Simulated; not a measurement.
# LiGeNi2, a composed functional: a self-consistent calculation at fixed positions

Program: an electronic-structure code (development build), plane waves with its own PAW datasets. The cell is a known structure type with other elements put in, at an estimated volume. It was generated, and needn't be a real material.

## Input

Lengths are in Å, energies in eV and positions fractional. Keys for the starting density, mixing and convergence are left out.

```yaml
crystal:
  lattice:
    - [0.0, 2.829609, 2.829609]
    - [2.829609, 0.0, 2.829609]
    - [2.829609, 2.829609, 0.0]
  atoms:
    - { symbol: Li, position: [0.5, 0.5, 0.5] }
    - { symbol: Ge, position: [0.0, 0.0, 0.0] }
    - { symbol: Ni, position: [0.25, 0.25, 0.25], spin: 2.0 }
    - { symbol: Ni, position: [0.75, 0.75, 0.75], spin: 2.0 }
kpoints:
  mp_grid: { grid: [6, 6, 6], shift: [0, 0, 0] }
magnetization:
  spin_polarized: true
scf:
  occupations: { method: fermi_dirac }
hamiltonian:
  pseudopotentials: { kind: paw }
  xc: { exchange: pbesol, correlation: pbesol, exx: { coeff: 0.368 } }
basis:
  ecutwfc: 420
```

## Result

- Free energy: -16111.8230 eV per cell, -4027.9557 eV per atom (its zero depends on the PAW datasets)
- Energy extrapolated to zero smearing: -16111.8199 eV per cell
- Valence electrons: 53
- k-points at the start of the run: 16
- Spin: collinear
- Total spin moment of the cell: about 1.4 μB

Electrons near each atom are the smooth valence density's integral over a sphere (radii in Å: Li 1.40, Ge 1.40, Ni 1.38). The spheres may overlap, only waves up to 11 Å⁻¹ are summed, and the values aren't ionic charges. The spin moments are the program's own, from other spheres that don't overlap.

| Atom | Electrons | Spin moment, μB |
|---|---|---|
| Li 1 | 3.49 | -0.03 |
| Ge 2 | 13.27 | 0.00 |
| Ni 3 | 17.78 | 0.80 |
| Ni 4 | 17.78 | 0.80 |

Long-wave Fourier components of the smooth valence density, as its integral over the cell times exp(-iG·r), in electrons:

| h k l | d, Å | Re | Im |
|---|---|---|---|
| 0 0 1 | 3.267 | 8.11 | 0.00 |
| 0 1 0 | 3.267 | 8.11 | 0.00 |
| 1 0 0 | 3.267 | 8.11 | 0.00 |
| 1 1 1 | 3.267 | 8.11 | 0.00 |
| 0 1 1 | 2.830 | -15.3 | 0.00 |
| 1 0 1 | 2.830 | -15.3 | 0.00 |
| 1 1 0 | 2.830 | -15.4 | 0.00 |
| 0 1 -1 | 2.001 | 29.8 | 0.00 |
| 1 0 -1 | 2.001 | 29.8 | 0.00 |
| 1 1 2 | 2.001 | 29.7 | 0.00 |
| 1 2 1 | 2.001 | 29.8 | 0.00 |
| 1 -1 0 | 2.001 | 29.7 | 0.00 |
| 2 1 1 | 2.001 | 29.8 | 0.00 |
| 0 1 2 | 1.706 | 5.01 | 0.00 |

This state isn't known to be the ground state.
